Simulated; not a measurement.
# W2Ag2O8, PBE: a self-consistent calculation at fixed positions

Program: an electronic-structure code (development build), plane waves with its own PAW datasets. The cell is disordered. It was generated, and needn't be a real material.

## Input

Lengths are in Å, energies in eV and positions fractional. Keys for the starting density, mixing and convergence are left out.

```yaml
crystal:
  lattice:
    - [5.953641, -1.663514, -0.603086]
    - [0.310764, 4.589341, 0.218308]
    - [0.221555, -0.071229, 5.550001]
  atoms:
    - { symbol: W, position: [0.921309, 0.274621, 0.705143] }
    - { symbol: W, position: [0.938986, 0.526226, 0.198951] }
    - { symbol: Ag, position: [0.547542, 0.04817, 0.029046] }
    - { symbol: Ag, position: [0.360608, 0.820638, 0.483128] }
    - { symbol: O, position: [0.334864, 0.324217, 0.360692] }
    - { symbol: O, position: [0.308047, 0.614528, 0.87884] }
    - { symbol: O, position: [0.793337, 0.90611, 0.395992] }
    - { symbol: O, position: [0.221049, 0.240629, 0.013968] }
    - { symbol: O, position: [0.670104, 0.736805, 0.744967] }
    - { symbol: O, position: [0.080489, 0.057566, 0.278952] }
    - { symbol: O, position: [0.093292, 0.877417, 0.879618] }
    - { symbol: O, position: [0.526376, 0.302328, 0.623334] }
kpoints:
  mp_grid: { grid: [3, 4, 3], shift: [0.5, 0.5, 0.0] }
magnetization:
  spin_polarized: false
scf:
  occupations: { method: fermi_dirac }
  lower_state_search: "off"
hamiltonian:
  pseudopotentials: { kind: paw }
  xc: pbe
basis:
  ecutwfc: 420
```

## Result

- Free energy: -40457.3554 eV per cell, -3371.4463 eV per atom (its zero depends on the PAW datasets)
- Energy extrapolated to zero smearing: -40457.1948 eV per cell
- Valence electrons: 114
- k-points at the start of the run: 18
- Spin: not polarised

Electrons near each atom are the smooth valence density's integral over a sphere (radii in Å: W 1.40, Ag 1.40, O 0.95). The spheres may overlap, only waves up to 11 Å⁻¹ are summed, and the values aren't ionic charges.

| Atom | Electrons |
|---|---|
| W 1 | 11.70 |
| W 2 | 11.73 |
| Ag 3 | 17.88 |
| Ag 4 | 17.89 |
| O 5 | 5.34 |
| O 6 | 5.34 |
| O 7 | 5.36 |
| O 8 | 5.35 |
| O 9 | 5.29 |
| O 10 | 5.40 |
| O 11 | 5.37 |
| O 12 | 5.33 |

Long-wave Fourier components of the smooth valence density, as its integral over the cell times exp(-iG·r), in electrons:

| h k l | d, Å | Re | Im |
|---|---|---|---|
| 1 0 0 | 6.069 | -7.26 | -8.12 |
| 0 0 1 | 5.544 | 0.66 | -1.09 |
| 0 1 0 | 4.504 | 14.9 | -0.21 |
| 1 0 -1 | 4.197 | 6.41 | 8.36 |
| 1 -1 0 | 4.035 | -19.7 | 5.93 |
| 1 0 1 | 3.998 | -2.49 | -0.22 |
| 0 1 1 | 3.542 | 3.75 | -13.2 |
| 0 1 -1 | 3.451 | 3.58 | -6.75 |
| 1 -1 -1 | 3.353 | 2.98 | -4.53 |
| 1 1 0 | 3.307 | -8.85 | -5.58 |
| 1 -1 1 | 3.179 | -10.9 | -5.13 |
| 2 0 0 | 3.035 | 10.2 | 11.2 |
| 1 1 -1 | 2.849 | -19.7 | -0.53 |
| 1 1 1 | 2.831 | -10.4 | 25.6 |

This state isn't known to be the ground state.
